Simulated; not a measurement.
# RbNb4P3, a composed functional: a self-consistent calculation at fixed positions

Program: an electronic-structure code (development build), plane waves with its own PAW datasets. The cell is a known structure type with other elements put in, at an estimated volume. It was generated, and needn't be a real material.

## Input

Lengths are in Å, energies in eV and positions fractional. Keys for the starting density, mixing and convergence are left out.

```yaml
crystal:
  lattice:
    - [4.201351, 0.0, 0.0]
    - [0.0, 4.201351, 0.0]
    - [0.0, 0.0, 10.421354]
  atoms:
    - { symbol: Rb, position: [0.0, 0.0, 0.5] }
    - { symbol: Nb, position: [0.0, 0.5, 0.15773] }
    - { symbol: Nb, position: [0.5, 0.0, 0.15773] }
    - { symbol: Nb, position: [0.0, 0.5, 0.84227] }
    - { symbol: Nb, position: [0.5, 0.0, 0.84227] }
    - { symbol: P, position: [0.5, 0.5, 0.28642] }
    - { symbol: P, position: [0.5, 0.5, 0.71358] }
    - { symbol: P, position: [0.0, 0.0, 0.0] }
kpoints:
  mp_grid: { grid: [3, 3, 1], shift: [0, 0, 0] }
magnetization:
  spin_polarized: false
scf:
  occupations: { method: fermi_dirac }
hamiltonian:
  pseudopotentials: { kind: paw }
  xc: { preset: r2scan0, exx: 0.337 }
basis:
  ecutwfc: 500
```

## Result

The hybrid ran on the mesh above. Its free energy and density were then corrected to a 4×4×2 mesh, by adding the change that an r2SCAN run showed between the two meshes.

- Free energy: -23807.6107 eV per cell, -2975.9513 eV per atom (its zero depends on the PAW datasets)
- Valence electrons: 76
- k-points at the start of the run: 3
- Spin: not polarised

Electrons near each atom are the smooth valence density's integral over a sphere (radii in Å: Rb 1.40, Nb 1.40, P 1.39). The spheres may overlap, only waves up to 11 Å⁻¹ are summed, and the values aren't ionic charges.

| Atom | Electrons |
|---|---|
| Rb 1 | 7.45 |
| Nb 2 | 11.34 |
| Nb 3 | 11.34 |
| Nb 4 | 11.34 |
| Nb 5 | 11.34 |
| P 6 | 4.87 |
| P 7 | 4.87 |
| P 8 | 4.89 |

Long-wave Fourier components of the smooth valence density, as its integral over the cell times exp(-iG·r), in electrons:

| h k l | d, Å | Re | Im |
|---|---|---|---|
| 0 0 1 | 10.421 | 21.0 | 0.00 |
| 0 0 2 | 5.211 | -12.7 | 0.00 |
| 0 1 0 | 4.201 | 2.73 | 0.00 |
| 1 0 0 | 4.201 | 2.73 | 0.00 |
| 0 1 1 | 3.897 | -1.43 | 0.00 |
| 0 1 -1 | 3.897 | -1.43 | 0.00 |
| 1 0 1 | 3.897 | -1.43 | 0.00 |
| 1 0 -1 | 3.897 | -1.43 | 0.00 |
| 0 0 3 | 3.474 | -30.3 | 0.00 |
| 0 1 2 | 3.271 | 10.5 | 0.00 |
| 0 1 -2 | 3.271 | 10.5 | 0.00 |
| 1 0 2 | 3.271 | 10.5 | 0.00 |
| 1 0 -2 | 3.271 | 10.5 | 0.00 |
| 1 1 0 | 2.971 | -17.0 | 0.00 |

This state isn't known to be the ground state.
